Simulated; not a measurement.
# S4Rb2Ta2, a composed functional: a self-consistent calculation at fixed positions

Program: an electronic-structure code (development build), plane waves with its own PAW datasets. The cell is a known structure type with other elements put in, then strained and with its atoms displaced. It was generated, and needn't be a real material.

## Input

Lengths are in Å, energies in eV and positions fractional. Keys for the starting density, mixing and convergence are left out.

```yaml
crystal:
  lattice:
    - [-0.052765, 0.065688, 6.236309]
    - [6.968517, -0.027847, -0.061071]
    - [3.486514, 6.088803, -3.08282]
  atoms:
    - { symbol: S, position: [0.858516, 0.078132, 0.236971] }
    - { symbol: S, position: [0.64349, 0.912944, 0.770527] }
    - { symbol: S, position: [0.122935, 0.323658, 0.753225] }
    - { symbol: S, position: [0.349058, 0.688795, 0.234108] }
    - { symbol: Rb, position: [0.279366, 0.718163, 0.565488] }
    - { symbol: Rb, position: [0.743717, 0.267938, 0.454759] }
    - { symbol: Ta, position: [0.996445, 0.999891, 0.976328] }
    - { symbol: Ta, position: [0.50469, 0.014503, 0.99408] }
kpoints:
  mp_grid: { grid: [3, 3, 3], shift: [0.5, 0.5, 0.0] }
magnetization:
  spin_polarized: false
scf:
  occupations: { method: fermi_dirac }
  lower_state_search: "off"
hamiltonian:
  pseudopotentials: { kind: paw }
  xc: { exchange: r2scan, correlation: pbe }
basis:
  ecutwfc: 500
```

## Result

- Free energy: -30068.2936 eV per cell, -3758.5367 eV per atom (its zero depends on the PAW datasets)
- Energy extrapolated to zero smearing: -30068.2791 eV per cell
- Valence electrons: 68
- k-points at the start of the run: 14
- Spin: not polarised

Electrons near each atom are the smooth valence density's integral over a sphere (radii in Å: S 1.32, Rb 1.40, Ta 1.40). The spheres may overlap, only waves up to 11 Å⁻¹ are summed, and the values aren't ionic charges.

| Atom | Electrons |
|---|---|
| S 1 | 5.38 |
| S 2 | 5.48 |
| S 3 | 5.44 |
| S 4 | 5.36 |
| Rb 5 | 7.58 |
| Rb 6 | 7.61 |
| Ta 7 | 11.05 |
| Ta 8 | 10.93 |

Long-wave Fourier components of the smooth valence density, as its integral over the cell times exp(-iG·r), in electrons:

| h k l | d, Å | Re | Im |
|---|---|---|---|
| 0 0 1 | 6.134 | 9.51 | 2.82 |
| 0 1 0 | 6.079 | 23.6 | -0.65 |
| 0 1 1 | 6.039 | 23.3 | 1.03 |
| 1 0 0 | 5.606 | -0.81 | 0.86 |
| 1 0 -1 | 5.511 | -3.01 | -0.49 |
| 1 -1 -1 | 4.686 | 12.7 | -2.99 |
| 1 1 0 | 4.607 | 12.5 | 1.68 |
| 1 -1 0 | 3.762 | -10.8 | 14.7 |
| 1 1 1 | 3.703 | -9.49 | -10.4 |
| 1 -1 -2 | 3.687 | -9.48 | -15.7 |
| 1 1 -1 | 3.665 | -9.90 | 13.4 |
| 0 1 -1 | 3.539 | 17.6 | -0.92 |
| 0 1 2 | 3.515 | 17.0 | 2.02 |
| 0 2 1 | 3.484 | 14.6 | 0.30 |

This state isn't known to be the ground state.
